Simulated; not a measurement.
# Pr2O2I2, PBE: a self-consistent calculation at fixed positions

Program: an electronic-structure code (development build), plane waves with its own PAW datasets. The cell is disordered. It was generated, and needn't be a real material.

## Input

Lengths are in Å, energies in eV and positions fractional. Keys for the starting density, mixing and convergence are left out.

```yaml
crystal:
  lattice:
    - [6.057668, 0.052081, 0.641347]
    - [-0.837069, 5.162971, 0.402371]
    - [0.230892, -0.130169, 5.464366]
  atoms:
    - { symbol: Pr, position: [0.96587, 0.202167, 0.704712] }
    - { symbol: Pr, position: [0.809977, 0.693426, 0.252905] }
    - { symbol: O, position: [0.237197, 0.988594, 0.035069] }
    - { symbol: O, position: [0.540627, 0.882239, 0.891933] }
    - { symbol: I, position: [0.46908, 0.406842, 0.875276] }
    - { symbol: I, position: [0.458033, 0.129728, 0.365637] }
kpoints:
  mp_grid: { grid: [3, 4, 4], shift: [0.5, 0.5, 0.0] }
magnetization:
  spin_polarized: false
scf:
  occupations: { method: fermi_dirac }
  lower_state_search: "off"
hamiltonian:
  pseudopotentials: { kind: paw }
  xc: pbe
basis:
  ecutwfc: 420
```

## Result

- Free energy: -30024.6304 eV per cell, -5004.1051 eV per atom (its zero depends on the PAW datasets)
- Energy extrapolated to zero smearing: -30024.0595 eV per cell
- Valence electrons: 72
- k-points at the start of the run: 24
- Spin: not polarised

Electrons near each atom are the smooth valence density's integral over a sphere (radii in Å: Pr 1.40, O 0.95, I 1.40). The spheres may overlap, only waves up to 11 Å⁻¹ are summed, and the values aren't ionic charges.

| Atom | Electrons |
|---|---|
| Pr 1 | 10.33 |
| Pr 2 | 10.32 |
| O 3 | 5.40 |
| O 4 | 5.36 |
| I 5 | 15.01 |
| I 6 | 15.09 |

Long-wave Fourier components of the smooth valence density, as its integral over the cell times exp(-iG·r), in electrons:

| h k l | d, Å | Re | Im |
|---|---|---|---|
| 1 0 0 | 5.957 | -19.9 | 0.69 |
| 0 0 1 | 5.399 | 7.52 | 1.36 |
| 0 1 0 | 5.180 | 7.14 | -13.8 |
| 1 0 1 | 4.350 | -3.24 | -2.51 |
| 1 -1 0 | 4.238 | 9.65 | -14.3 |
| 0 1 1 | 3.873 | 4.43 | -1.26 |
| 1 0 -1 | 3.723 | -8.51 | -5.38 |
| 1 1 0 | 3.646 | -8.71 | 1.06 |
| 0 1 -1 | 3.616 | -14.2 | 13.0 |
| 1 -1 1 | 3.425 | -10.0 | 5.46 |
| 1 -1 -1 | 3.249 | 26.1 | -4.71 |
| 1 1 1 | 3.245 | 12.9 | 15.5 |
| 2 0 0 | 2.978 | 18.2 | 12.0 |
| 1 1 -1 | 2.839 | 3.64 | -19.0 |

This state isn't known to be the ground state.
